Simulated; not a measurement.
# Tm3SiMn3Ga2, a composed functional +U: a self-consistent calculation at fixed positions

Program: an electronic-structure code (development build), plane waves with its own PAW datasets. The cell is strained, with displaced atoms. It was generated, and needn't be a real material.

## Input

Lengths are in Å, energies in eV and positions fractional. Keys for the starting density, mixing and convergence are left out.

```yaml
crystal:
  lattice:
    - [3.417394, 5.806456, -0.028815]
    - [-3.41356, 5.804243, -0.018369]
    - [-0.006365, -0.016599, 4.279427]
  atoms:
    - { symbol: Tm, position: [0.562369, 0.42879, 0.521589] }
    - { symbol: Tm, position: [0.441033, 0.992393, 0.526324] }
    - { symbol: Tm, position: [0.996299, 0.561705, 0.528215] }
    - { symbol: Si, position: [0.024768, 0.994777, 0.496716] }
    - { symbol: Mn, position: [0.259681, 0.765358, 0.00605] }
    - { symbol: Mn, position: [0.752367, 0.005987, 0.029725] }
    - { symbol: Mn, position: [0.011153, 0.263877, 0.052699] }
    - { symbol: Ga, position: [0.324511, 0.317954, 0.019925] }
    - { symbol: Ga, position: [0.68098, 0.678724, 0.993294] }
kpoints:
  mp_grid: { grid: [3, 3, 4], shift: [0.5, 0.0, 0.5] }
magnetization:
  spin_polarized: false
scf:
  occupations: { method: fermi_dirac }
hamiltonian:
  pseudopotentials: { kind: paw }
  xc: { exchange: rpbe, correlation: pbe }
  hubbard:
    projectors: all-electron-ortho-atomic
    sites: [{ species: Tm, l: f, u: 3.89, j: 0.63 }]
basis:
  ecutwfc: 420
```

## Result

- Free energy: -58689.7772 eV per cell, -6521.0864 eV per atom (its zero depends on the PAW datasets)
- Energy extrapolated to zero smearing: -58689.3194 eV per cell
- Valence electrons: 144
- k-points at the start of the run: 18
- Spin: not polarised

Electrons near each atom are the smooth valence density's integral over a sphere (radii in Å: Tm 1.40, Si 1.40, Mn 1.40, Ga 1.40). The spheres may overlap, only waves up to 11 Å⁻¹ are summed, and the values aren't ionic charges.

| Atom | Electrons |
|---|---|
| Tm 1 | 20.93 |
| Tm 2 | 21.04 |
| Tm 3 | 21.01 |
| Si 4 | 3.22 |
| Mn 5 | 14.28 |
| Mn 6 | 14.31 |
| Mn 7 | 14.44 |
| Ga 8 | 12.33 |
| Ga 9 | 12.35 |

Eigenvalues of the Hubbard occupation matrices (for one spin):

- Tm 1 4f: 0.49 0.97 0.97 0.98 0.99 0.99 0.99
- Tm 2 4f: 0.50 0.96 0.97 0.97 0.99 0.99 0.99
- Tm 3 4f: 0.51 0.96 0.97 0.97 0.99 0.99 0.99

Long-wave Fourier components of the smooth valence density, as its integral over the cell times exp(-iG·r), in electrons:

| h k l | d, Å | Re | Im |
|---|---|---|---|
| 1 0 0 | 5.889 | -11.9 | -0.33 |
| 0 1 0 | 5.886 | -10.2 | -0.66 |
| 1 1 0 | 5.805 | -17.3 | -2.12 |
| 0 0 1 | 4.279 | 0.22 | 1.13 |
| 1 0 -1 | 3.473 | 14.6 | 3.89 |
| 0 1 -1 | 3.464 | 20.5 | 3.86 |
| 0 1 1 | 3.459 | 10.2 | -3.34 |
| 1 1 -1 | 3.458 | 10.7 | 1.47 |
| 1 0 1 | 3.451 | 14.6 | -6.31 |
| 1 1 1 | 3.432 | 9.89 | -3.65 |
| 1 -1 0 | 3.416 | -11.1 | -3.59 |
| 2 1 0 | 3.368 | -15.8 | 1.33 |
| 1 2 0 | 3.366 | -4.33 | -2.64 |
| 2 0 0 | 2.945 | 17.8 | 0.36 |

This state isn't known to be the ground state.
